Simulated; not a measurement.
# SrAs4Rh6, PBE: a self-consistent calculation at fixed positions

Program: an electronic-structure code (development build), plane waves with its own PAW datasets. The cell matches entry 1522256 of the Crystallography Open Database, at 1.019 times its volume per atom.

## Input

Lengths are in Å, energies in eV and positions fractional. Keys for the starting density, mixing and convergence are left out.

```yaml
crystal:
  lattice:
    - [7.258512, 0.0, 0.0]
    - [-3.629256, 6.286058, 0.0]
    - [0.0, 0.0, 3.846589]
  atoms:
    - { symbol: Sr, position: [0.0, 0.0, 0.0] }
    - { symbol: As, position: [0.8095, 0.1905, 0.5] }
    - { symbol: As, position: [0.381, 0.1905, 0.5] }
    - { symbol: As, position: [0.8095, 0.619, 0.5] }
    - { symbol: Rh, position: [0.5347, 0.4653, 0.0] }
    - { symbol: Rh, position: [0.9306, 0.4653, 0.0] }
    - { symbol: Rh, position: [0.5347, 0.0694, 0.0] }
    - { symbol: As, position: [0.3333, 0.6667, 0.0] }
    - { symbol: Rh, position: [0.2022, 0.7978, 0.5] }
    - { symbol: Rh, position: [0.5956, 0.7978, 0.5] }
    - { symbol: Rh, position: [0.2022, 0.4044, 0.5] }
kpoints:
  mp_grid: { grid: [3, 3, 5], shift: [0.0, 0.0, 0.0] }
magnetization:
  spin_polarized: false
scf:
  occupations: { method: fermi_dirac }
  lower_state_search: "off"
hamiltonian:
  pseudopotentials: { kind: paw }
  xc: pbe
basis:
  ecutwfc: 420
```

## Result

- Free energy: -61392.9312 eV per cell, -5581.1756 eV per atom (its zero depends on the PAW datasets)
- Energy extrapolated to zero smearing: -61392.8392 eV per cell
- Valence electrons: 172
- k-points at the start of the run: 12
- Spin: not polarised

Electrons near each atom are the smooth valence density's integral over a sphere (radii in Å: Sr 1.40, As 1.40, Rh 1.40). The spheres may overlap, only waves up to 11 Å⁻¹ are summed, and the values aren't ionic charges.

| Atom | Electrons |
|---|---|
| Sr 1 | 8.20 |
| As 2 | 14.37 |
| As 3 | 14.37 |
| As 4 | 14.37 |
| Rh 5 | 16.38 |
| Rh 6 | 16.37 |
| Rh 7 | 16.37 |
| As 8 | 14.60 |
| Rh 9 | 16.45 |
| Rh 10 | 16.45 |
| Rh 11 | 16.45 |

Long-wave Fourier components of the smooth valence density, as its integral over the cell times exp(-iG·r), in electrons:

| h k l | d, Å | Re | Im |
|---|---|---|---|
| 0 1 0 | 6.286 | -18.1 | 3.18 |
| 1 0 0 | 6.286 | -18.1 | -3.18 |
| 1 -1 0 | 6.286 | -18.1 | 3.18 |
| 0 0 1 | 3.847 | -17.1 | 0.00 |
| 1 1 0 | 3.629 | -6.36 | 0.00 |
| 1 -2 0 | 3.629 | -6.36 | 0.01 |
| 2 -1 0 | 3.629 | -6.36 | 0.01 |
| 0 1 1 | 3.281 | -9.54 | -3.63 |
| 0 1 -1 | 3.281 | -9.54 | -3.63 |
| 1 0 1 | 3.281 | -9.54 | 3.63 |
| 1 0 -1 | 3.281 | -9.54 | 3.63 |
| 1 -1 1 | 3.281 | -9.54 | -3.63 |
| 1 -1 -1 | 3.281 | -9.54 | -3.63 |
| 0 2 0 | 3.143 | -1.69 | -9.31 |

This state isn't known to be the ground state.
